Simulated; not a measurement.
# CuO2Ca2Rb2, a composed functional: a self-consistent calculation at fixed positions

Program: an electronic-structure code (development build), plane waves with its own PAW datasets. The cell is a known structure type with other elements put in, at an estimated volume. It was generated, and needn't be a real material.

## Input

Lengths are in Å, energies in eV and positions fractional. Keys for the starting density, mixing and convergence are left out.

```yaml
crystal:
  lattice:
    - [0.0, 4.10824312, 0.0]
    - [4.10824312, 0.0, 0.0]
    - [2.05412106, 2.05412106, -9.15157485]
  atoms:
    - { symbol: Cu, position: [0.0, 0.0, 0.0] }
    - { symbol: O, position: [0.5, 0.0, 0.0] }
    - { symbol: O, position: [0.0, 0.5, 0.0] }
    - { symbol: Ca, position: [0.4097, 0.4097, 0.1806] }
    - { symbol: Ca, position: [0.5903, 0.5903, 0.8194] }
    - { symbol: Rb, position: [0.1707, 0.1707, 0.6586] }
    - { symbol: Rb, position: [0.8293, 0.8293, 0.3414] }
kpoints:
  mp_grid: { grid: [5, 5, 2], shift: [0.5, 0.5, 0.0] }
magnetization:
  spin_polarized: false
scf:
  occupations: { method: fermi_dirac }
  lower_state_search: "off"
hamiltonian:
  pseudopotentials: { kind: paw }
  xc:
    exchange: { pbe: { weight: 1.0, kappa: 0.714, mu: 0.1054 } }
    correlation: pbesol
basis:
  ecutwfc: 420
```

## Result

- Free energy: -17683.8585 eV per cell, -2526.2655 eV per atom (its zero depends on the PAW datasets)
- Energy extrapolated to zero smearing: -17683.7982 eV per cell
- Valence electrons: 69
- k-points at the start of the run: 18
- Spin: not polarised

Electrons near each atom are the smooth valence density's integral over a sphere (radii in Å: Cu 1.40, O 0.95, Ca 1.40, Rb 1.40). The spheres may overlap, only waves up to 11 Å⁻¹ are summed, and the values aren't ionic charges.

| Atom | Electrons |
|---|---|
| Cu 1 | 18.78 |
| O 2 | 5.54 |
| O 3 | 5.54 |
| Ca 4 | 8.44 |
| Ca 5 | 8.44 |
| Rb 6 | 7.55 |
| Rb 7 | 7.55 |

Long-wave Fourier components of the smooth valence density, as its integral over the cell times exp(-iG·r), in electrons:

| h k l | d, Å | Re | Im |
|---|---|---|---|
| 0 0 1 | 9.152 | 29.0 | 0.00 |
| 0 0 2 | 4.576 | 13.2 | 0.00 |
| 0 1 0 | 4.008 | 9.85 | 0.00 |
| 0 1 1 | 4.008 | 9.85 | 0.00 |
| 1 0 0 | 4.008 | 9.85 | 0.00 |
| 1 0 1 | 4.008 | 9.85 | 0.00 |
| 0 1 2 | 3.408 | 7.43 | 0.00 |
| 0 1 -1 | 3.408 | 7.43 | 0.00 |
| 1 0 2 | 3.408 | 7.43 | 0.00 |
| 1 0 -1 | 3.408 | 7.43 | 0.00 |
| 0 0 3 | 3.050 | 21.1 | 0.00 |
| 1 -1 0 | 2.905 | 24.3 | 0.00 |
| 1 1 1 | 2.905 | 24.3 | 0.00 |
| 1 1 0 | 2.769 | 5.99 | 0.00 |

This state isn't known to be the ground state.
